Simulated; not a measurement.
# F6CoSn, r2SCAN +U: a self-consistent calculation at fixed positions

Program: an electronic-structure code (development build), plane waves with its own PAW datasets. The cell matches entry 1537435 of the Crystallography Open Database, at 1.028 times its volume per atom.

## Input

Lengths are in Å, energies in eV and positions fractional. Keys for the starting density, mixing and convergence are left out.

```yaml
crystal:
  lattice:
    - [2.62923026, 1.51799071, 4.68662942]
    - [-2.62923026, 1.51799071, 4.68662942]
    - [0.0, -3.03597132, 4.68662942]
  atoms:
    - { symbol: F, position: [0.421, 0.809, 0.019] }
    - { symbol: F, position: [0.019, 0.421, 0.809] }
    - { symbol: F, position: [0.809, 0.019, 0.421] }
    - { symbol: F, position: [0.579, 0.191, 0.981] }
    - { symbol: F, position: [0.981, 0.579, 0.191] }
    - { symbol: F, position: [0.191, 0.981, 0.579] }
    - { symbol: Co, position: [0.5, 0.5, 0.5] }
    - { symbol: Sn, position: [0.0, 0.0, 0.0] }
kpoints:
  mp_grid: { grid: [4, 4, 4], shift: [0.5, 0.5, 0.5] }
magnetization:
  spin_polarized: true
scf:
  occupations: { method: fermi_dirac }
hamiltonian:
  pseudopotentials: { kind: paw }
  xc: r2scan
  hubbard:
    projectors: all-electron-ortho-atomic
    sites: [{ species: Co, l: d, u_eff: 5.22 }]
basis:
  ecutwfc: 500
```

## Result

- Free energy: -16029.0816 eV per cell, -2003.6352 eV per atom (its zero depends on the PAW datasets)
- Energy extrapolated to zero smearing: -16029.0816 eV per cell
- Valence electrons: 73
- k-points at the start of the run: 12
- Spin: collinear
- Total spin moment of the cell: about 3.0 μB

Electrons near each atom are the smooth valence density's integral over a sphere (radii in Å: F 0.96, Co 1.39, Sn 1.40). The spheres may overlap, only waves up to 11 Å⁻¹ are summed, and the values aren't ionic charges. The spin moments are the program's own, from other spheres that don't overlap.

| Atom | Electrons | Spin moment, μB |
|---|---|---|
| F 1 | 6.71 | 0.01 |
| F 2 | 6.71 | 0.01 |
| F 3 | 6.71 | 0.01 |
| F 4 | 6.71 | 0.01 |
| F 5 | 6.71 | 0.01 |
| F 6 | 6.71 | 0.01 |
| Co 7 | 15.26 | 2.83 |
| Sn 8 | 12.66 | 0.00 |

Eigenvalues of the Hubbard occupation matrices (spin up; spin down):

- Co 7 3d: 1.00 1.00 1.00 1.00 1.00; 0.01 0.04 0.04 1.00 1.00

Long-wave Fourier components of the smooth valence density, as its integral over the cell times exp(-iG·r), in electrons:

| h k l | d, Å | Re | Im |
|---|---|---|---|
| 1 1 1 | 4.687 | -3.63 | 0.00 |
| 0 0 1 | 4.332 | 2.09 | 0.00 |
| 0 1 0 | 4.332 | 2.09 | 0.00 |
| 1 0 0 | 4.332 | 2.09 | 0.00 |
| 0 1 1 | 3.822 | 18.7 | 0.00 |
| 1 0 1 | 3.822 | 18.7 | 0.00 |
| 1 1 0 | 3.822 | 18.7 | 0.00 |
| 1 1 2 | 2.783 | 22.9 | 0.00 |
| 1 2 1 | 2.783 | 22.9 | 0.00 |
| 2 1 1 | 2.783 | 22.9 | 0.00 |
| 0 1 -1 | 2.629 | 5.17 | 0.00 |
| 1 0 -1 | 2.629 | 5.17 | 0.00 |
| 1 -1 0 | 2.629 | 5.17 | 0.00 |
| 1 2 2 | 2.393 | -8.98 | 0.00 |

This state isn't known to be the ground state.
